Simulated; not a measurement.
# MgF, PBEsol: a self-consistent calculation at fixed positions

Program: an electronic-structure code (development build), plane waves with its own PAW datasets. The cell is a known structure type with other elements put in, at an estimated volume. It was generated, and needn't be a real material.

## Input

Lengths are in Å, energies in eV and positions fractional. Keys for the starting density, mixing and convergence are left out.

```yaml
crystal:
  lattice:
    - [0.0, 2.313874, 2.313874]
    - [2.313874, 0.0, 2.313874]
    - [2.313874, 2.313874, 0.0]
  atoms:
    - { symbol: Mg, position: [0.0, 0.0, 0.0] }
    - { symbol: F, position: [0.5, 0.5, 0.5] }
kpoints:
  mp_grid: { grid: [7, 7, 7], shift: [0.0, 0.0, 0.0] }
magnetization:
  spin_polarized: false
scf:
  occupations: { method: fermi_dirac, width: 0.0108 }
  lower_state_search: "off"
hamiltonian:
  pseudopotentials: { kind: paw }
  xc: pbesol
basis:
  ecutwfc: 420
```

## Result

- Free energy: -2713.2833 eV per cell, -1356.6417 eV per atom (its zero depends on the PAW datasets)
- Energy extrapolated to zero smearing: -2713.2831 eV per cell
- Valence electrons: 17
- k-points at the start of the run: 20
- Spin: not polarised

Electrons near each atom are the smooth valence density's integral over a sphere (radii in Å: Mg 1.40, F 0.96). The spheres may overlap, only waves up to 11 Å⁻¹ are summed, and the values aren't ionic charges.

| Atom | Electrons |
|---|---|
| Mg 1 | 8.99 |
| F 2 | 6.69 |

Long-wave Fourier components of the smooth valence density, as its integral over the cell times exp(-iG·r), in electrons:

| h k l | d, Å | Re | Im |
|---|---|---|---|
| 0 0 1 | 2.672 | 1.63 | 0.00 |
| 0 1 0 | 2.672 | 1.63 | 0.00 |
| 1 0 0 | 2.672 | 1.63 | 0.00 |
| 1 1 1 | 2.672 | 1.63 | 0.00 |
| 0 1 1 | 2.314 | 10.8 | 0.00 |
| 1 0 1 | 2.314 | 10.8 | 0.00 |
| 1 1 0 | 2.314 | 10.8 | 0.00 |
| 0 1 -1 | 1.636 | 8.02 | 0.00 |
| 1 0 -1 | 1.636 | 8.02 | 0.00 |
| 1 1 2 | 1.636 | 8.02 | 0.00 |
| 1 2 1 | 1.636 | 8.02 | 0.00 |
| 1 -1 0 | 1.636 | 8.02 | 0.00 |
| 2 1 1 | 1.636 | 8.02 | 0.00 |
| 0 1 2 | 1.395 | 1.93 | 0.00 |

This state isn't known to be the ground state.
